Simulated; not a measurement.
# SrSe, PBEsol: a self-consistent calculation at fixed positions

Program: an electronic-structure code (development build), plane waves with its own PAW datasets. The cell is a known structure type with other elements put in, then strained and with its atoms displaced. It was generated, and needn't be a real material.

## Input

Lengths are in Å, energies in eV and positions fractional. Keys for the starting density, mixing and convergence are left out.

```yaml
crystal:
  lattice:
    - [-0.00564, 2.950884, 3.005842]
    - [3.037531, -0.003533, 3.003735]
    - [3.000414, 2.911659, 0.033584]
  atoms:
    - { symbol: Sr, position: [0.007257, 0.980313, 0.970811] }
    - { symbol: Se, position: [0.502696, 0.619371, 0.426659] }
kpoints:
  mp_grid: { grid: [5, 5, 5], shift: [0.5, 0.5, 0.0] }
magnetization:
  spin_polarized: false
scf:
  occupations: { method: fermi_dirac }
  lower_state_search: "off"
hamiltonian:
  pseudopotentials: { kind: paw }
  xc: pbesol
basis:
  ecutwfc: 420
```

## Result

- Free energy: -8919.8364 eV per cell, -4459.9182 eV per atom (its zero depends on the PAW datasets)
- Energy extrapolated to zero smearing: -8919.8364 eV per cell
- Valence electrons: 26
- k-points at the start of the run: 63
- Spin: not polarised

Electrons near each atom are the smooth valence density's integral over a sphere (radii in Å: Sr 1.40, Se 1.40). The spheres may overlap, only waves up to 11 Å⁻¹ are summed, and the values aren't ionic charges.

| Atom | Electrons |
|---|---|
| Sr 1 | 8.22 |
| Se 2 | 15.28 |

Long-wave Fourier components of the smooth valence density, as the integral over the cell of the density times exp(-iG·r), in electrons:

| h k l | d, Å | Re | Im |
|---|---|---|---|
| 1 0 0 | 3.460 | -6.55 | -0.05 |
| 0 1 0 | 3.455 | -3.35 | 8.85 |
| 1 1 1 | 3.450 | -6.16 | 5.01 |
| 0 0 1 | 3.399 | -5.36 | -4.29 |
| 0 1 1 | 3.021 | 15.1 | -1.76 |
| 1 1 0 | 2.988 | 12.5 | -7.27 |
| 1 0 1 | 2.933 | 14.2 | 5.28 |
| 1 2 1 | 2.136 | 6.56 | -6.19 |
| 1 -1 0 | 2.120 | 8.71 | 5.05 |
| 1 0 -1 | 2.113 | 9.80 | -4.36 |
| 2 1 1 | 2.106 | 10.3 | -2.04 |
| 1 1 2 | 2.089 | 10.3 | 2.35 |
| 0 1 -1 | 2.080 | 5.36 | -7.70 |
| 0 2 1 | 1.826 | -1.89 | 6.83 |

This state isn't known to be the ground state.
